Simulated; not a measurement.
# Al, r2SCAN: a self-consistent calculation at fixed positions

Program: an electronic-structure code (development build), plane waves with its own PAW datasets. The system is an isolated atom, molecule or cluster in a periodic box.

## Input

Lengths are in Å, energies in eV and positions fractional. Keys for the starting density, mixing and convergence are left out.

```yaml
crystal:
  lattice:
    - [10.365801, 0.0, 0.0]
    - [0.0, 10.365801, 0.0]
    - [0.0, 0.0, 10.365801]
  atoms:
    - { symbol: Al, position: [0.5, 0.5, 0.5], spin: 1.0 }
kpoints:
  mp_grid: { grid: [1, 1, 1], shift: [0.0, 0.0, 0.0] }
magnetization:
  spin_polarized: true
scf:
  occupations: { method: fermi_dirac }
hamiltonian:
  pseudopotentials: { kind: paw }
  xc: r2scan
basis:
  ecutwfc: 500
```

## Result

- Free energy: -536.8240 eV per cell, -536.8240 eV per atom (its zero depends on the PAW datasets)
- Energy extrapolated to zero smearing: -536.8095 eV per cell
- Valence electrons: 3
- k-points at the start of the run: 1 (the crystal's symmetry wasn't imposed)
- Spin: collinear
- Total spin moment of the cell: about 1.0 μB

Electrons near each atom are the smooth valence density's integral over a sphere (radii in Å: Al 1.40). The spheres may overlap, only waves up to 11 Å⁻¹ are summed, and the values aren't ionic charges. The spin moments are the program's own, from other spheres that don't overlap.

| Atom | Electrons | Spin moment, μB |
|---|---|---|
| Al 1 | 1.53 | 0.99 |

Long-wave Fourier components of the smooth valence density, as its integral over the cell times exp(-iG·r), in electrons:

| h k l | d, Å | Re | Im |
|---|---|---|---|
| 0 0 1 | 10.366 | -2.55 | 0.00 |
| 0 1 0 | 10.366 | -2.55 | 0.00 |
| 1 0 0 | 10.366 | -2.55 | 0.00 |
| 0 1 1 | 7.330 | 2.06 | 0.00 |
| 0 1 -1 | 7.330 | 2.30 | 0.00 |
| 1 0 1 | 7.330 | 2.06 | 0.00 |
| 1 0 -1 | 7.330 | 2.30 | 0.00 |
| 1 1 0 | 7.330 | 2.06 | 0.00 |
| 1 -1 0 | 7.330 | 2.30 | 0.00 |
| 1 1 1 | 5.985 | -1.55 | 0.00 |
| 1 1 -1 | 5.985 | -1.97 | 0.00 |
| 1 -1 1 | 5.985 | -1.97 | 0.00 |
| 1 -1 -1 | 5.985 | -1.97 | 0.00 |
| 0 0 2 | 5.183 | 1.60 | 0.00 |

This state isn't known to be the ground state.
